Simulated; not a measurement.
# Ta2As2, PBE: a self-consistent calculation at fixed positions

Program: an electronic-structure code (development build), plane waves with its own PAW datasets. The cell is a known structure type with other elements put in, at an estimated volume. It was generated, and needn't be a real material.

## Input

Lengths are in Å, energies in eV and positions fractional. Keys for the starting density, mixing and convergence are left out.

```yaml
crystal:
  lattice:
    - [0.0, 3.441704, 0.0]
    - [3.441704, 0.0, 0.0]
    - [1.720852, 1.720852, -5.889713]
  atoms:
    - { symbol: Ta, position: [0.0, 0.0, 0.0] }
    - { symbol: Ta, position: [0.75, 0.25, 0.5] }
    - { symbol: As, position: [0.5, 0.5, 0.0] }
    - { symbol: As, position: [0.25, 0.75, 0.5] }
kpoints:
  mp_grid: { grid: [5, 5, 3], shift: [0.0, 0.0, 0.0] }
magnetization:
  spin_polarized: false
scf:
  occupations: { method: methfessel_paxton, width: 0.123 }
  lower_state_search: "off"
hamiltonian:
  pseudopotentials: { kind: paw }
  xc: pbe
basis:
  ecutwfc: 420
```

## Result

- Free energy: -29575.6282 eV per cell, -7393.9070 eV per atom (its zero depends on the PAW datasets)
- Energy extrapolated to zero smearing: -29575.6285 eV per cell
- Valence electrons: 56
- k-points at the start of the run: 24
- Spin: not polarised

Electrons near each atom are the smooth valence density's integral over a sphere (radii in Å: Ta 1.40, As 1.40). The spheres may overlap, only waves up to 11 Å⁻¹ are summed, and the values aren't ionic charges.

| Atom | Electrons |
|---|---|
| Ta 1 | 11.43 |
| Ta 2 | 11.43 |
| As 3 | 14.68 |
| As 4 | 14.68 |

Long-wave Fourier components of the smooth valence density, as its integral over the cell times exp(-iG·r), in electrons:

| h k l | d, Å | Re | Im |
|---|---|---|---|
| 0 1 0 | 3.304 | -3.36 | 3.36 |
| 0 1 1 | 3.304 | -3.36 | -3.36 |
| 1 0 0 | 3.304 | -3.36 | -3.36 |
| 1 0 1 | 3.304 | -3.36 | 3.36 |
| 0 0 2 | 2.945 | 32.7 | 0.00 |
| 0 1 2 | 2.588 | -3.68 | 3.68 |
| 0 1 -1 | 2.588 | -3.68 | -3.68 |
| 1 0 2 | 2.588 | -3.68 | -3.68 |
| 1 0 -1 | 2.588 | -3.68 | 3.68 |
| 1 1 0 | 2.249 | 24.5 | 0.00 |
| 1 1 2 | 2.249 | 24.5 | 0.00 |
| 1 -1 1 | 2.249 | 24.5 | 0.00 |
| 1 -1 -1 | 2.249 | 24.5 | 0.00 |
| 0 1 3 | 1.944 | -3.73 | -3.73 |

This state isn't known to be the ground state.
